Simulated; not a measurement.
# O6PtNa2H6, BLYP: a self-consistent calculation at fixed positions

Program: an electronic-structure code (development build), plane waves with its own PAW datasets. The cell matches entry 1524013 of the Crystallography Open Database, at 0.997 times its volume per atom.

## Input

Lengths are in Å, energies in eV and positions fractional. Keys for the starting density, mixing and convergence are left out.

```yaml
crystal:
  lattice:
    - [2.912454, 5.044515, 0.0]
    - [-2.912454, 5.044515, 0.0]
    - [0.0, 0.0, 4.750033]
  atoms:
    - { symbol: O, position: [0.296, 0.727, 0.256] }
    - { symbol: O, position: [0.977, 0.296, 0.256] }
    - { symbol: O, position: [0.727, 0.977, 0.256] }
    - { symbol: O, position: [0.704, 0.273, 0.744] }
    - { symbol: O, position: [0.023, 0.704, 0.744] }
    - { symbol: O, position: [0.273, 0.023, 0.744] }
    - { symbol: Pt, position: [0.0, 0.0, 0.0] }
    - { symbol: Na, position: [0.3333, 0.3334, 0.0] }
    - { symbol: Na, position: [0.6667, 0.6666, 0.0] }
    - { symbol: H, position: [0.346, 0.803, 0.404] }
    - { symbol: H, position: [0.851, 0.346, 0.404] }
    - { symbol: H, position: [0.803, 0.851, 0.404] }
    - { symbol: H, position: [0.654, 0.197, 0.596] }
    - { symbol: H, position: [0.149, 0.654, 0.596] }
    - { symbol: H, position: [0.197, 0.149, 0.596] }
kpoints:
  mp_grid: { grid: [4, 4, 4], shift: [0.0, 0.0, 0.5] }
magnetization:
  spin_polarized: false
scf:
  occupations: { method: fermi_dirac }
  lower_state_search: "off"
hamiltonian:
  pseudopotentials: { kind: paw }
  xc: blyp
basis:
  ecutwfc: 420
```

## Result

- Free energy: -19040.5582 eV per cell, -1269.3705 eV per atom (its zero depends on the PAW datasets)
- Energy extrapolated to zero smearing: -19040.5582 eV per cell
- Valence electrons: 78
- k-points at the start of the run: 32
- Spin: not polarised

Electrons near each atom are the smooth valence density's integral over a sphere (radii in Å: O 0.95, Pt 1.40, Na 1.40, H 0.66). The spheres may overlap, only waves up to 11 Å⁻¹ are summed, and the values aren't ionic charges.

| Atom | Electrons |
|---|---|
| O 1 | 5.85 |
| O 2 | 5.85 |
| O 3 | 5.85 |
| O 4 | 5.85 |
| O 5 | 5.85 |
| O 6 | 5.85 |
| Pt 7 | 17.18 |
| Na 8 | 8.40 |
| Na 9 | 8.40 |
| H 10 | 1.11 |
| H 11 | 1.11 |
| H 12 | 1.11 |
| H 13 | 1.11 |
| H 14 | 1.11 |
| H 15 | 1.11 |

Long-wave Fourier components of the smooth valence density, as its integral over the cell times exp(-iG·r), in electrons:

| h k l | d, Å | Re | Im |
|---|---|---|---|
| 0 1 0 | 5.045 | 13.4 | 0.00 |
| 1 0 0 | 5.045 | 13.4 | 0.00 |
| 1 1 0 | 5.045 | 13.4 | 0.00 |
| 0 0 1 | 4.750 | 24.9 | 0.00 |
| 0 1 1 | 3.458 | 6.57 | 0.00 |
| 0 1 -1 | 3.458 | 1.91 | 0.00 |
| 1 0 1 | 3.458 | 6.58 | 0.00 |
| 1 0 -1 | 3.458 | 1.92 | 0.00 |
| 1 1 1 | 3.458 | 1.92 | 0.00 |
| 1 1 -1 | 3.458 | 6.58 | 0.00 |
| 1 -1 0 | 2.913 | 10.7 | 0.00 |
| 1 2 0 | 2.913 | 10.7 | 0.00 |
| 2 1 0 | 2.913 | 10.7 | 0.00 |
| 0 2 0 | 2.522 | -5.07 | 0.00 |

This state isn't known to be the ground state.
